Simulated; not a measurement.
# YGe2Rh2, r2SCAN: a self-consistent calculation at fixed positions

Program: an electronic-structure code (development build), plane waves with its own PAW datasets. The cell is disordered. It was generated, and needn't be a real material.

## Input

Lengths are in Å, energies in eV and positions fractional. Keys for the starting density, mixing and convergence are left out.

```yaml
crystal:
  lattice:
    - [5.129164, 0.00544, -0.241483]
    - [-0.480002, 4.00789, 0.455683]
    - [0.82658, 0.578164, 4.529053]
  atoms:
    - { symbol: "Y", position: [0.469282, 0.288432, 0.023176] }
    - { symbol: Ge, position: [0.733654, 0.531591, 0.441524] }
    - { symbol: Ge, position: [0.947097, 0.100557, 0.297002] }
    - { symbol: Rh, position: [0.223651, 0.60736, 0.500407] }
    - { symbol: Rh, position: [0.875767, 0.891426, 0.846055] }
kpoints:
  mp_grid: { grid: [4, 5, 4], shift: [0.5, 0.0, 0.5] }
magnetization:
  spin_polarized: false
scf:
  occupations: { method: methfessel_paxton, width: 0.0428 }
  lower_state_search: "off"
hamiltonian:
  pseudopotentials: { kind: paw }
  xc: r2scan
basis:
  ecutwfc: 500
```

## Result

- Free energy: -25297.0052 eV per cell, -5059.4010 eV per atom (its zero depends on the PAW datasets)
- Energy extrapolated to zero smearing: -25297.0052 eV per cell
- Valence electrons: 73
- k-points at the start of the run: 40
- Spin: not polarised

Electrons near each atom are the smooth valence density's integral over a sphere (radii in Å: Y 1.40, Ge 1.40, Rh 1.40). The spheres may overlap, only waves up to 11 Å⁻¹ are summed, and the values aren't ionic charges.

| Atom | Electrons |
|---|---|
| Y 1 | 8.98 |
| Ge 2 | 13.36 |
| Ge 3 | 13.43 |
| Rh 4 | 16.28 |
| Rh 5 | 16.36 |

Long-wave Fourier components of the smooth valence density, as its integral over the cell times exp(-iG·r), in electrons:

| h k l | d, Å | Re | Im |
|---|---|---|---|
| 1 0 0 | 5.028 | 14.7 | 10.3 |
| 0 0 1 | 4.475 | -12.7 | -5.02 |
| 0 1 0 | 3.922 | -3.65 | 5.20 |
| 1 0 1 | 3.651 | -5.32 | 3.97 |
| 0 1 1 | 3.360 | 7.90 | -5.51 |
| 1 -1 0 | 3.355 | 14.3 | 2.31 |
| 1 0 -1 | 3.101 | -4.33 | 5.60 |
| 1 1 0 | 2.884 | 14.6 | 12.2 |
| 1 -1 -1 | 2.807 | 8.52 | -6.38 |
| 1 1 1 | 2.780 | -19.3 | 3.67 |
| 0 1 -1 | 2.660 | 26.9 | -9.47 |
| 1 -1 1 | 2.576 | 12.6 | -2.18 |
| 2 0 0 | 2.514 | -6.40 | 11.1 |
| 2 0 1 | 2.362 | 14.7 | 5.24 |

This state isn't known to be the ground state.
